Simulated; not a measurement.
# C2H8N4O2, r2SCAN: a self-consistent calculation at fixed positions

Program: an electronic-structure code (development build), plane waves with its own PAW datasets. The cell is a slab in vacuum. It was generated, and needn't be a real material.

## Input

Lengths are in Å, energies in eV and positions fractional. Keys for the starting density, mixing and convergence are left out.

```yaml
crystal:
  lattice:
    - [4.774215, 0.0, 0.0]
    - [-0.008151, -8.033324, 0.0]
    - [0.0, 0.0, 15.326458]
  atoms:
    - { symbol: C, position: [0.326167, 0.194143, 0.158387] }
    - { symbol: C, position: [0.671337, 0.690104, 0.160083] }
    - { symbol: H, position: [0.284924, 0.695592, 0.032179] }
    - { symbol: H, position: [0.721743, 0.438159, 0.159581] }
    - { symbol: H, position: [0.288965, 0.196236, 0.024844] }
    - { symbol: H, position: [0.714082, 0.950968, 0.159709] }
    - { symbol: H, position: [0.959719, 0.194894, 0.235715] }
    - { symbol: H, position: [0.037611, 0.553407, 0.157563] }
    - { symbol: H, position: [0.957076, 0.193147, 0.086478] }
    - { symbol: H, position: [0.032311, 0.838199, 0.158992] }
    - { symbol: "N", position: [0.175541, 0.197127, 0.235747] }
    - { symbol: "N", position: [0.819307, 0.553857, 0.159268] }
    - { symbol: "N", position: [0.180078, 0.197589, 0.083263] }
    - { symbol: "N", position: [0.828341, 0.839815, 0.160876] }
    - { symbol: O, position: [0.592579, 0.194439, 0.160866] }
    - { symbol: O, position: [0.399894, 0.69526, 0.16139] }
kpoints:
  mp_grid: { grid: [4, 3, 1], shift: [0.0, 0.5, 0.0] }
magnetization:
  spin_polarized: false
scf:
  occupations: { method: methfessel_paxton, width: 0.0159 }
  lower_state_search: "off"
hamiltonian:
  pseudopotentials: { kind: paw }
  xc: r2scan
basis:
  ecutwfc: 500
```

## Result

- Free energy: -3303.4291 eV per cell, -206.4643 eV per atom (its zero depends on the PAW datasets)
- Energy extrapolated to zero smearing: -3303.4292 eV per cell
- Valence electrons: 48
- k-points at the start of the run: 7
- Spin: not polarised

Electrons near each atom are the smooth valence density's integral over a sphere (radii in Å: C 1.06, H 0.66, N 1.02, O 0.95). The spheres may overlap, only waves up to 11 Å⁻¹ are summed, and the values aren't ionic charges.

| Atom | Electrons |
|---|---|
| C 1 | 5.44 |
| C 2 | 5.37 |
| H 3 | 0.41 |
| H 4 | 0.90 |
| H 5 | 0.91 |
| H 6 | 0.88 |
| H 7 | 0.93 |
| H 8 | 0.89 |
| H 9 | 0.85 |
| H 10 | 1.02 |
| N 11 | 5.18 |
| N 12 | 5.65 |
| N 13 | 5.55 |
| N 14 | 5.53 |
| O 15 | 5.95 |
| O 16 | 5.84 |

Long-wave Fourier components of the smooth valence density, as its integral over the cell times exp(-iG·r), in electrons:

| h k l | d, Å | Re | Im |
|---|---|---|---|
| 0 0 1 | 15.326 | 25.2 | -37.5 |
| 0 1 0 | 8.033 | 1.40 | -4.14 |
| 0 0 2 | 7.663 | -14.7 | -35.0 |
| 0 1 1 | 7.115 | -2.03 | -2.34 |
| 0 1 -1 | 7.115 | 2.93 | -0.63 |
| 0 1 2 | 5.545 | 0.34 | 0.07 |
| 0 1 -2 | 5.545 | -0.41 | -0.33 |
| 0 0 3 | 5.109 | -28.7 | -4.58 |
| 1 0 0 | 4.774 | -1.70 | -0.29 |
| 1 0 1 | 4.558 | 0.11 | 1.44 |
| 1 0 -1 | 4.558 | -2.71 | -2.02 |
| 0 1 3 | 4.311 | 2.05 | -4.14 |
| 0 1 -3 | 4.311 | 1.05 | -4.75 |
| 1 -1 0 | 4.106 | 10.4 | -2.01 |

This state isn't known to be the ground state.
